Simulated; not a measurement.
# PdO2Ag2, r2SCANh: a self-consistent calculation at fixed positions

Program: an electronic-structure code (development build), plane waves with its own PAW datasets. The cell is strained, with displaced atoms. It was generated, and needn't be a real material.

## Input

Lengths are in Å, energies in eV and positions fractional. Keys for the starting density, mixing and convergence are left out.

```yaml
crystal:
  lattice:
    - [0.007414, 2.960909, -0.012709]
    - [4.498574, 0.011227, -0.041674]
    - [2.298269, 1.506978, -4.927298]
  atoms:
    - { symbol: Pd, position: [0.016078, 0.001945, 0.971426], spin: 1.0 }
    - { symbol: O, position: [0.33114, 0.925587, 0.210828] }
    - { symbol: O, position: [0.667603, 0.109256, 0.738051] }
    - { symbol: Ag, position: [0.340366, 0.279246, 0.33694] }
    - { symbol: Ag, position: [0.728916, 0.620153, 0.756109] }
kpoints:
  mp_grid: { grid: [4, 3, 2], shift: [0, 0, 0] }
magnetization:
  spin_polarized: true
scf:
  occupations: { method: cold, width: 0.0281 }
hamiltonian:
  pseudopotentials: { kind: paw }
  xc: r2scanh
basis:
  ecutwfc: 500
```

## Result

The hybrid ran on the mesh above. Its free energy and density were then corrected to a 6×5×4 mesh, by adding the change that an r2SCAN run showed between the two meshes.

- Free energy: -23323.7726 eV per cell, -4664.7545 eV per atom (its zero depends on the PAW datasets)
- Valence electrons: 68
- k-points at the start of the run: 14
- Spin: collinear, with every site's spin moment under 0.01 μB

Electrons near each atom are the smooth valence density's integral over a sphere (radii in Å: Pd 1.40, O 0.95, Ag 1.40). The spheres may overlap, only waves up to 11 Å⁻¹ are summed, and the values aren't ionic charges.

| Atom | Electrons |
|---|---|
| Pd 1 | 18.63 |
| O 2 | 5.85 |
| O 3 | 5.87 |
| Ag 4 | 18.14 |
| Ag 5 | 18.09 |

Long-wave Fourier components of the smooth valence density, as its integral over the cell times exp(-iG·r), in electrons:

| h k l | d, Å | Re | Im |
|---|---|---|---|
| 0 0 1 | 4.899 | 7.97 | 5.11 |
| 0 1 1 | 4.117 | -1.92 | 2.13 |
| 0 1 0 | 4.059 | 8.72 | -5.56 |
| 1 0 1 | 2.841 | -14.1 | 9.39 |
| 1 0 0 | 2.828 | -1.27 | 0.65 |
| 0 1 2 | 2.666 | 22.7 | -2.89 |
| 0 1 -1 | 2.620 | 24.4 | 11.7 |
| 1 1 1 | 2.479 | 21.1 | -3.50 |
| 1 -1 0 | 2.468 | 21.2 | -12.5 |
| 0 0 2 | 2.450 | -13.7 | 11.4 |
| 0 2 1 | 2.249 | 32.6 | 7.20 |
| 1 1 2 | 2.227 | 10.5 | -0.16 |
| 1 -1 -1 | 2.207 | 3.63 | -0.59 |
| 1 0 2 | 2.203 | 20.6 | -7.36 |

This state isn't known to be the ground state.
